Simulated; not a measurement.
# IrO6Ba2Sr, r2SCAN: a self-consistent calculation at fixed positions

Program: an electronic-structure code (development build), plane waves with its own PAW datasets. The cell matches entry 4030607 of the Crystallography Open Database, at 1.045 times its volume per atom.

## Input

Lengths are in Å, energies in eV and positions fractional. Keys for the starting density, mixing and convergence are left out.

```yaml
crystal:
  lattice:
    - [6.11384, 0.0, 0.0]
    - [3.012454, 5.320167, 0.0]
    - [3.012454, 1.756108, 5.021974]
  atoms:
    - { symbol: Ir, position: [0.5, 0.5, 0.5] }
    - { symbol: O, position: [0.7222, 0.7222, 0.2747] }
    - { symbol: O, position: [0.2747, 0.7222, 0.7222] }
    - { symbol: O, position: [0.7222, 0.2747, 0.7222] }
    - { symbol: O, position: [0.2778, 0.2778, 0.7253] }
    - { symbol: O, position: [0.2778, 0.7253, 0.2778] }
    - { symbol: O, position: [0.7253, 0.2778, 0.2778] }
    - { symbol: Ba, position: [0.2505, 0.2505, 0.2505] }
    - { symbol: Ba, position: [0.7495, 0.7495, 0.7495] }
    - { symbol: Sr, position: [0.0, 0.0, 0.0] }
kpoints:
  mp_grid: { grid: [4, 4, 4], shift: [0.5, 0.5, 0.5] }
magnetization:
  spin_polarized: false
scf:
  occupations: { method: fermi_dirac }
  lower_state_search: "off"
hamiltonian:
  pseudopotentials: { kind: paw }
  xc: r2scan
basis:
  ecutwfc: 500
```

## Result

- Free energy: -30851.0907 eV per cell, -3085.1091 eV per atom (its zero depends on the PAW datasets)
- Energy extrapolated to zero smearing: -30850.9531 eV per cell
- Valence electrons: 83
- k-points at the start of the run: 10
- Spin: not polarised

Electrons near each atom are the smooth valence density's integral over a sphere (radii in Å: Ir 1.40, O 0.95, Ba 1.40, Sr 1.40). The spheres may overlap, only waves up to 11 Å⁻¹ are summed, and the values aren't ionic charges.

| Atom | Electrons |
|---|---|
| Ir 1 | 16.86 |
| O 2 | 5.69 |
| O 3 | 5.69 |
| O 4 | 5.69 |
| O 5 | 5.69 |
| O 6 | 5.69 |
| O 7 | 5.69 |
| Ba 8 | 7.29 |
| Ba 9 | 7.29 |
| Sr 10 | 8.23 |

Long-wave Fourier components of the smooth valence density, as its integral over the cell times exp(-iG·r), in electrons:

| h k l | d, Å | Re | Im |
|---|---|---|---|
| 0 1 0 | 5.022 | -11.8 | 0.00 |
| 1 0 0 | 5.022 | -11.8 | 0.00 |
| 0 0 1 | 5.022 | -11.8 | 0.00 |
| 1 1 1 | 4.974 | -12.5 | 0.00 |
| 0 1 1 | 4.339 | 19.2 | 0.00 |
| 1 0 1 | 4.339 | 19.2 | 0.00 |
| 1 1 0 | 4.339 | 19.2 | 0.00 |
| 1 -1 0 | 3.079 | 13.6 | 0.00 |
| 0 1 -1 | 3.079 | 13.6 | 0.00 |
| 1 0 -1 | 3.079 | 13.6 | 0.00 |
| 1 2 1 | 3.057 | 13.6 | 0.00 |
| 2 1 1 | 3.057 | 13.6 | 0.00 |
| 1 1 2 | 3.057 | 13.6 | 0.00 |
| 1 -1 1 | 2.625 | -3.04 | 0.00 |

This state isn't known to be the ground state.
